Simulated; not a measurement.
# Ir4Ho4, revPBE: a self-consistent calculation at fixed positions

Program: an electronic-structure code (development build), plane waves with its own PAW datasets. The cell is strained, with displaced atoms. It was generated, and needn't be a real material.

## Input

Lengths are in Å, energies in eV and positions fractional. Keys for the starting density, mixing and convergence are left out.

```yaml
crystal:
  lattice:
    - [3.370513, 3.489955, -3.479941]
    - [-3.39313, 3.440459, 3.407827]
    - [3.429744, -0.047366, 3.491807]
  atoms:
    - { symbol: Ir, position: [0.248072, 0.24852, 0.512436] }
    - { symbol: Ir, position: [0.755901, 0.749401, 0.489152] }
    - { symbol: Ir, position: [0.512667, 0.023036, 0.996145] }
    - { symbol: Ir, position: [0.003267, 0.501224, 0.000761] }
    - { symbol: Ho, position: [0.989468, 0.981404, 0.001565] }
    - { symbol: Ho, position: [0.500115, 0.472461, 0.00322] }
    - { symbol: Ho, position: [0.748773, 0.25179, 0.509098] }
    - { symbol: Ho, position: [0.22328, 0.75943, 0.500147] }
kpoints:
  mp_grid: { grid: [3, 3, 4], shift: [0.5, 0.5, 0.0] }
magnetization:
  spin_polarized: false
scf:
  occupations: { method: fermi_dirac }
  lower_state_search: "off"
hamiltonian:
  pseudopotentials: { kind: paw }
  xc: revpbe
basis:
  ecutwfc: 420
```

## Result

- Free energy: -93083.8435 eV per cell, -11635.4804 eV per atom (its zero depends on the PAW datasets)
- Energy extrapolated to zero smearing: -93082.5214 eV per cell
- Valence electrons: 152
- k-points at the start of the run: 19
- Spin: not polarised

Electrons near each atom are the smooth valence density's integral over a sphere (radii in Å: Ir 1.40, Ho 1.40). The spheres may overlap, only waves up to 11 Å⁻¹ are summed, and the values aren't ionic charges.

| Atom | Electrons |
|---|---|
| Ir 1 | 15.85 |
| Ir 2 | 15.87 |
| Ir 3 | 15.87 |
| Ir 4 | 15.85 |
| Ho 5 | 19.10 |
| Ho 6 | 19.12 |
| Ho 7 | 19.10 |
| Ho 8 | 19.10 |

Long-wave Fourier components of the smooth valence density, as its integral over the cell times exp(-iG·r), in electrons:

| h k l | d, Å | Re | Im |
|---|---|---|---|
| 1 0 0 | 5.655 | 3.63 | 2.33 |
| 0 1 0 | 5.603 | 0.95 | -3.03 |
| 0 0 1 | 4.893 | 0.09 | 0.90 |
| 1 -1 0 | 4.826 | 0.18 | -9.38 |
| 1 0 -1 | 3.749 | -3.95 | 1.76 |
| 0 1 -1 | 3.695 | -3.43 | -3.01 |
| 0 1 1 | 3.676 | 1.80 | -1.99 |
| 1 0 1 | 3.653 | -2.18 | 1.32 |
| 1 -1 -1 | 3.467 | 13.6 | 1.57 |
| 1 1 0 | 3.465 | 13.8 | 9.88 |
| 1 -1 1 | 3.405 | 13.5 | -1.26 |
| 2 -1 0 | 2.929 | -3.66 | 1.65 |
| 1 -2 0 | 2.907 | -2.90 | -0.30 |
| 1 1 -1 | 2.853 | -0.18 | 5.45 |

This state isn't known to be the ground state.
